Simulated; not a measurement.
# NaO2, BLYP: a self-consistent calculation at fixed positions

Program: an electronic-structure code (development build), plane waves with its own PAW datasets. The cell is a crystal's, with a point defect. It was generated, and needn't be a real material.

## Input

Lengths are in Å, energies in eV and positions fractional. Keys for the starting density, mixing and convergence are left out.

```yaml
crystal:
  lattice:
    - [3.11712, -0.026982, 0.010002]
    - [-1.581928, 2.738199, -0.008568]
    - [0.032293, -1.823352, 5.185407]
  atoms:
    - { symbol: Na, position: [0.023345, 0.019368, 0.937796] }
    - { symbol: O, position: [0.249881, 0.472541, 0.697788] }
    - { symbol: O, position: [0.815207, 0.554777, 0.273928] }
kpoints:
  mp_grid: { grid: [7, 7, 4], shift: [0.5, 0.5, 0.0] }
magnetization:
  spin_polarized: false
scf:
  occupations: { method: fermi_dirac }
  lower_state_search: "off"
hamiltonian:
  pseudopotentials: { kind: paw }
  xc: blyp
basis:
  ecutwfc: 420
```

## Result

- Free energy: -2620.6511 eV per cell, -873.5504 eV per atom (its zero depends on the PAW datasets)
- Energy extrapolated to zero smearing: -2620.5023 eV per cell
- Valence electrons: 21
- k-points at the start of the run: 99
- Spin: not polarised

Electrons near each atom are the smooth valence density's integral over a sphere (radii in Å: Na 1.40, O 0.95). The spheres may overlap, only waves up to 11 Å⁻¹ are summed, and the values aren't ionic charges.

| Atom | Electrons |
|---|---|
| Na 1 | 8.57 |
| O 2 | 5.24 |
| O 3 | 5.14 |

Long-wave Fourier components of the smooth valence density, as the integral over the cell of the density times exp(-iG·r), in electrons:

| h k l | d, Å | Re | Im |
|---|---|---|---|
| 0 0 1 | 5.183 | 4.61 | 2.79 |
| 0 1 -1 | 2.685 | 5.38 | -3.05 |
| 1 -1 0 | 2.682 | 6.76 | -0.15 |
| 1 0 0 | 2.648 | 7.79 | -1.29 |
| 0 0 2 | 2.591 | -2.31 | 3.18 |
| 1 -1 1 | 2.578 | -1.68 | 2.46 |
| 0 1 0 | 2.569 | -1.17 | -0.13 |
| 1 0 -1 | 2.535 | -1.88 | -1.00 |
| 0 1 -2 | 2.234 | 9.81 | -6.20 |
| 1 -1 -1 | 2.225 | 11.4 | -3.63 |
| 1 0 1 | 2.214 | 11.5 | 0.71 |
| 1 -1 2 | 2.057 | 6.34 | 3.83 |
| 0 1 1 | 2.047 | 7.99 | 1.41 |
| 1 0 -2 | 2.028 | 4.65 | -4.84 |

This state isn't known to be the ground state.
